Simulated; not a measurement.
# La2Pd2K2C6, a composed functional: a self-consistent calculation at fixed positions

Program: an electronic-structure code (development build), plane waves with its own PAW datasets. The cell is a known structure type with other elements put in, at an estimated volume. It was generated, and needn't be a real material.

## Input

Lengths are in Å, energies in eV and positions fractional. Keys for the starting density, mixing and convergence are left out.

```yaml
crystal:
  lattice:
    - [0.0, 3.980402, 0.0]
    - [6.705538, -1.990201, 0.0]
    - [2.005097, 0.0, -7.160227]
  atoms:
    - { symbol: La, position: [0.65026, 0.30052, 0.91728] }
    - { symbol: La, position: [0.34974, 0.69948, 0.08272] }
    - { symbol: Pd, position: [0.00608, 0.01216, 0.22541] }
    - { symbol: Pd, position: [0.99392, 0.98784, 0.77459] }
    - { symbol: K, position: [0.35744, 0.71488, 0.5652] }
    - { symbol: K, position: [0.64256, 0.28512, 0.4348] }
    - { symbol: C, position: [0.8345, 0.669, 0.8642] }
    - { symbol: C, position: [0.1655, 0.331, 0.1358] }
    - { symbol: C, position: [0.4941, 0.9882, 0.797] }
    - { symbol: C, position: [0.5059, 0.0118, 0.203] }
    - { symbol: C, position: [0.151, 0.302, 0.7138] }
    - { symbol: C, position: [0.849, 0.698, 0.2862] }
kpoints:
  mp_grid: { grid: [5, 3, 3], shift: [0.5, 0.5, 0.0] }
magnetization:
  spin_polarized: false
scf:
  occupations: { method: fermi_dirac }
  lower_state_search: "off"
hamiltonian:
  pseudopotentials: { kind: paw }
  xc: { exchange: { rpw86: 0.28, b88: 0.72 }, correlation: lyp }
basis:
  ecutwfc: 420
```

## Result

- Free energy: -31141.9276 eV per cell, -2595.1606 eV per atom (its zero depends on the PAW datasets)
- Energy extrapolated to zero smearing: -31141.7397 eV per cell
- Valence electrons: 100
- k-points at the start of the run: 23
- Spin: not polarised

Electrons near each atom are the smooth valence density's integral over a sphere (radii in Å: La 1.40, Pd 1.40, K 1.40, C 1.06). The spheres may overlap, only waves up to 11 Å⁻¹ are summed, and the values aren't ionic charges.

| Atom | Electrons |
|---|---|
| La 1 | 8.54 |
| La 2 | 8.54 |
| Pd 3 | 17.89 |
| Pd 4 | 17.89 |
| K 5 | 7.97 |
| K 6 | 7.97 |
| C 7 | 3.59 |
| C 8 | 3.59 |
| C 9 | 3.76 |
| C 10 | 3.76 |
| C 11 | 3.56 |
| C 12 | 3.56 |

Long-wave Fourier components of the smooth valence density, as its integral over the cell times exp(-iG·r), in electrons:

| h k l | d, Å | Re | Im |
|---|---|---|---|
| 0 0 1 | 7.160 | 11.5 | 0.00 |
| 0 1 0 | 6.457 | 24.8 | 0.00 |
| 0 1 1 | 5.606 | 4.46 | 0.00 |
| 0 1 -1 | 4.258 | 3.56 | 0.00 |
| 1 0 0 | 3.804 | 13.2 | 0.00 |
| 1 -1 0 | 3.804 | 13.2 | 0.00 |
| 0 0 2 | 3.580 | -21.7 | 0.00 |
| 0 1 2 | 3.565 | -21.6 | 0.00 |
| 1 0 1 | 3.475 | 4.29 | 0.00 |
| 1 -1 -1 | 3.475 | 4.30 | 0.00 |
| 0 2 1 | 3.295 | 1.80 | 0.00 |
| 1 0 -1 | 3.254 | 5.10 | 0.00 |
| 1 -1 1 | 3.254 | 5.11 | 0.00 |
| 0 2 0 | 3.229 | 5.40 | 0.00 |

This state isn't known to be the ground state.
